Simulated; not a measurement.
# TaGa3, PBE0: a self-consistent calculation at fixed positions

Program: an electronic-structure code (development build), plane waves with its own PAW datasets. The cell is strained, with displaced atoms. It was generated, and needn't be a real material.

## Input

Lengths are in Å, energies in eV and positions fractional. Keys for the starting density, mixing and convergence are left out.

```yaml
crystal:
  lattice:
    - [0.017628, 3.734912, -0.008236]
    - [3.713787, 0.017628, 0.001871]
    - [1.863563, 1.885712, -4.318229]
  atoms:
    - { symbol: Ta, position: [0.001629, 0.008598, 0.99805] }
    - { symbol: Ga, position: [0.742172, 0.245008, 0.512565] }
    - { symbol: Ga, position: [0.235909, 0.752801, 0.497185] }
    - { symbol: Ga, position: [0.502916, 0.506523, 0.993263] }
kpoints:
  mp_grid: { grid: [3, 3, 3], shift: [0, 0, 0] }
magnetization:
  spin_polarized: false
scf:
  occupations: { method: fermi_dirac }
hamiltonian:
  pseudopotentials: { kind: paw }
  xc: pbe0
basis:
  ecutwfc: 420
```

## Result

The hybrid ran on the mesh above. Its free energy and density were then corrected to a 5×5×4 mesh, by adding the change that a PBE run showed between the two meshes.

- Free energy: -21281.6387 eV per cell, -5320.4097 eV per atom (its zero depends on the PAW datasets)
- Valence electrons: 52
- k-points at the start of the run: 14
- Spin: not polarised

Electrons near each atom are the smooth valence density's integral over a sphere (radii in Å: Ta 1.40, Ga 1.40). The spheres may overlap, only waves up to 11 Å⁻¹ are summed, and the values aren't ionic charges.

| Atom | Electrons |
|---|---|
| Ta 1 | 11.29 |
| Ga 2 | 12.32 |
| Ga 3 | 12.31 |
| Ga 4 | 12.39 |

Long-wave Fourier components of the smooth valence density, as its integral over the cell times exp(-iG·r), in electrons:

| h k l | d, Å | Re | Im |
|---|---|---|---|
| 0 0 1 | 4.315 | -1.54 | 1.22 |
| 1 0 1 | 3.433 | -3.41 | -0.27 |
| 1 0 0 | 3.422 | -1.72 | 0.11 |
| 0 1 0 | 3.413 | -1.65 | -0.02 |
| 0 1 1 | 3.410 | -1.67 | -0.34 |
| 1 1 1 | 2.646 | -2.89 | -1.20 |
| 1 -1 0 | 2.621 | -2.88 | -0.61 |
| 1 0 2 | 2.284 | -1.60 | -0.43 |
| 0 1 -1 | 2.275 | -4.51 | 0.31 |
| 1 0 -1 | 2.274 | -2.97 | 0.41 |
| 0 1 2 | 2.273 | -4.51 | -0.40 |
| 1 1 2 | 2.258 | 27.0 | 0.25 |
| 1 1 0 | 2.253 | 26.9 | 0.43 |
| 1 -1 1 | 2.244 | 26.8 | 1.20 |

This state isn't known to be the ground state.
